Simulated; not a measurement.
# Co4Mo2, PBE +U with spin-orbit coupling: a self-consistent calculation at fixed positions

Program: an electronic-structure code (development build), plane waves with its own PAW datasets. The cell is a known structure type with other elements put in, then strained and with its atoms displaced. It was generated, and needn't be a real material.

## Input

Lengths are in Å, energies in eV and positions fractional. Keys for the starting density, mixing and convergence are left out.

```yaml
crystal:
  lattice:
    - [0.022771, 3.208923, 3.153877]
    - [3.224506, -0.004494, 3.181142]
    - [3.225529, 3.237211, -0.005517]
  atoms:
    - { symbol: Co, position: [0.618733, 0.635115, 0.619407], spin: 3, spin_axis: [0.00506, 0.71319, 0.70095] }
    - { symbol: Co, position: [0.10643, 0.616261, 0.631593], spin: 3, spin_axis: [0.00506, 0.71319, 0.70095] }
    - { symbol: Co, position: [0.621588, 0.607769, 0.120619], spin: 3, spin_axis: [0.00506, 0.71319, 0.70095] }
    - { symbol: Co, position: [0.628259, 0.15665, 0.614727], spin: 3, spin_axis: [0.00506, 0.71319, 0.70095] }
    - { symbol: Mo, position: [0.012479, 0.014191, 0.977654], spin: 2, spin_axis: [0.00506, 0.71319, 0.70095] }
    - { symbol: Mo, position: [0.244894, 0.248726, 0.25891], spin: 2, spin_axis: [0.00506, 0.71319, 0.70095] }
kpoints:
  mp_grid: { grid: [5, 5, 5], shift: [0.0, 0.0, 0.0] }
magnetization:
  noncollinear: true
  spin_orbit: true
scf:
  occupations: { method: cold, width: 0.0354 }
hamiltonian:
  pseudopotentials: { kind: paw_fr }
  xc: pbe
  hubbard:
    sites: [{ species: Co, l: d, u_eff: 1.41 }]
    projectors: all-electron-ortho-atomic
basis:
  ecutwfc: 420
```

## Result

- Free energy: -30414.2556 eV per cell, -5069.0426 eV per atom (its zero depends on the PAW datasets)
- Energy extrapolated to zero smearing: -30414.2555 eV per cell
- Valence electrons: 96
- k-points at the start of the run: 125
- Spin: spinor wavefunctions
- Total spin moment of the cell: about (-2.2, 2.5, 2.3) μB

Electrons near each atom are the smooth valence density's integral over a sphere (radii in Å: Co 1.39, Mo 1.40). The spheres may overlap, only waves up to 11 Å⁻¹ are summed, and the values aren't ionic charges. The spin moments are the program's own, under a smooth weight round each atom that overlaps its neighbours', so an atom can show some of a neighbour's spin and they needn't add up to the total.

| Atom | Electrons | Spin moment (x, y, z), μB |
|---|---|---|
| Co 1 | 17.75 | -0.53, 0.60, 0.56 |
| Co 2 | 17.76 | -0.55, 0.61, 0.56 |
| Co 3 | 17.74 | -0.51, 0.56, 0.52 |
| Co 4 | 17.78 | -0.54, 0.60, 0.55 |
| Mo 5 | 13.05 | -0.07, 0.07, 0.07 |
| Mo 6 | 13.06 | -0.08, 0.09, 0.08 |

Eigenvalues of the Hubbard occupation matrices (spin and orbital together):

- Co 1 3d: 0.63 0.67 0.69 0.70 0.74 0.84 0.85 0.89 0.92 0.93
- Co 2 3d: 0.60 0.68 0.69 0.71 0.75 0.84 0.84 0.89 0.92 0.94
- Co 3 3d: 0.66 0.68 0.70 0.71 0.71 0.83 0.84 0.89 0.92 0.92
- Co 4 3d: 0.63 0.67 0.69 0.70 0.74 0.84 0.84 0.89 0.92 0.93

Long-wave Fourier components of the smooth valence density, as its integral over the cell times exp(-iG·r), in electrons:

| h k l | d, Å | Re | Im |
|---|---|---|---|
| 0 0 1 | 3.711 | -11.2 | 11.3 |
| 0 1 0 | 3.710 | -13.2 | 6.61 |
| 1 1 1 | 3.703 | -8.60 | -11.4 |
| 1 0 0 | 3.668 | -9.30 | 10.3 |
| 1 0 1 | 3.225 | -0.09 | 0.72 |
| 0 1 1 | 3.213 | -0.22 | 0.61 |
| 1 1 0 | 3.170 | 1.87 | -2.11 |
| 1 1 2 | 2.285 | 10.9 | -2.25 |
| 0 1 -1 | 2.272 | 10.9 | 1.01 |
| 1 -1 0 | 2.268 | 10.8 | -2.18 |
| 1 2 1 | 2.265 | 10.7 | 8.30 |
| 2 1 1 | 2.249 | 10.5 | -3.56 |
| 1 0 -1 | 2.249 | 10.5 | -3.13 |
| 1 0 2 | 1.949 | 15.7 | 19.7 |

This state isn't known to be the ground state.
